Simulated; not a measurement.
# Cd2Si2Eu2, PBE: a self-consistent calculation at fixed positions

Program: an electronic-structure code (development build), plane waves with its own PAW datasets. The cell is disordered. It was generated, and needn't be a real material.

## Input

Lengths are in Å, energies in eV and positions fractional. Keys for the starting density, mixing and convergence are left out.

```yaml
crystal:
  lattice:
    - [6.692791, 1.776795, 0.186966]
    - [-0.262679, 5.418437, 0.279365]
    - [-0.197196, 1.331693, 4.717271]
  atoms:
    - { symbol: Cd, position: [0.955904, 0.742704, 0.120972] }
    - { symbol: Cd, position: [0.365349, 0.476373, 0.073788] }
    - { symbol: Si, position: [0.488987, 0.787646, 0.351186] }
    - { symbol: Si, position: [0.879302, 0.535742, 0.713865] }
    - { symbol: Eu, position: [0.249548, 0.111513, 0.714185] }
    - { symbol: Eu, position: [0.751617, 0.140008, 0.479332] }
kpoints:
  mp_grid: { grid: [3, 4, 4], shift: [0.5, 0.5, 0.5] }
magnetization:
  spin_polarized: false
scf:
  occupations: { method: fermi_dirac }
  lower_state_search: "off"
hamiltonian:
  pseudopotentials: { kind: paw }
  xc: pbe
basis:
  ecutwfc: 420
```

## Result

- Free energy: -35299.9910 eV per cell, -5883.3318 eV per atom (its zero depends on the PAW datasets)
- Energy extrapolated to zero smearing: -35299.1130 eV per cell
- Valence electrons: 82
- k-points at the start of the run: 24
- Spin: not polarised

Electrons near each atom are the smooth valence density's integral over a sphere (radii in Å: Cd 1.40, Si 1.40, Eu 1.40). The spheres may overlap, only waves up to 11 Å⁻¹ are summed, and the values aren't ionic charges.

| Atom | Electrons |
|---|---|
| Cd 1 | 18.76 |
| Cd 2 | 18.74 |
| Si 3 | 2.93 |
| Si 4 | 3.03 |
| Eu 5 | 14.72 |
| Eu 6 | 14.72 |

Long-wave Fourier components of the smooth valence density, as its integral over the cell times exp(-iG·r), in electrons:

| h k l | d, Å | Re | Im |
|---|---|---|---|
| 1 0 0 | 6.771 | 4.82 | -6.73 |
| 0 1 0 | 5.035 | -0.87 | -1.20 |
| 0 0 1 | 4.644 | 9.41 | -7.62 |
| 1 1 0 | 4.503 | 3.07 | 24.3 |
| 0 1 1 | 4.130 | -6.68 | 32.2 |
| 1 0 -1 | 3.851 | -6.81 | -13.6 |
| 1 0 1 | 3.808 | 11.4 | -19.1 |
| 1 1 1 | 3.800 | 22.2 | 8.19 |
| 1 -1 0 | 3.696 | 12.3 | -6.08 |
| 2 0 0 | 3.386 | -9.10 | 23.8 |
| 1 -1 -1 | 3.304 | 13.9 | -7.29 |
| 2 1 0 | 3.119 | -18.1 | 12.3 |
| 0 1 -1 | 2.975 | -33.7 | 4.46 |
| 1 1 -1 | 2.861 | -22.9 | 22.7 |

This state isn't known to be the ground state.
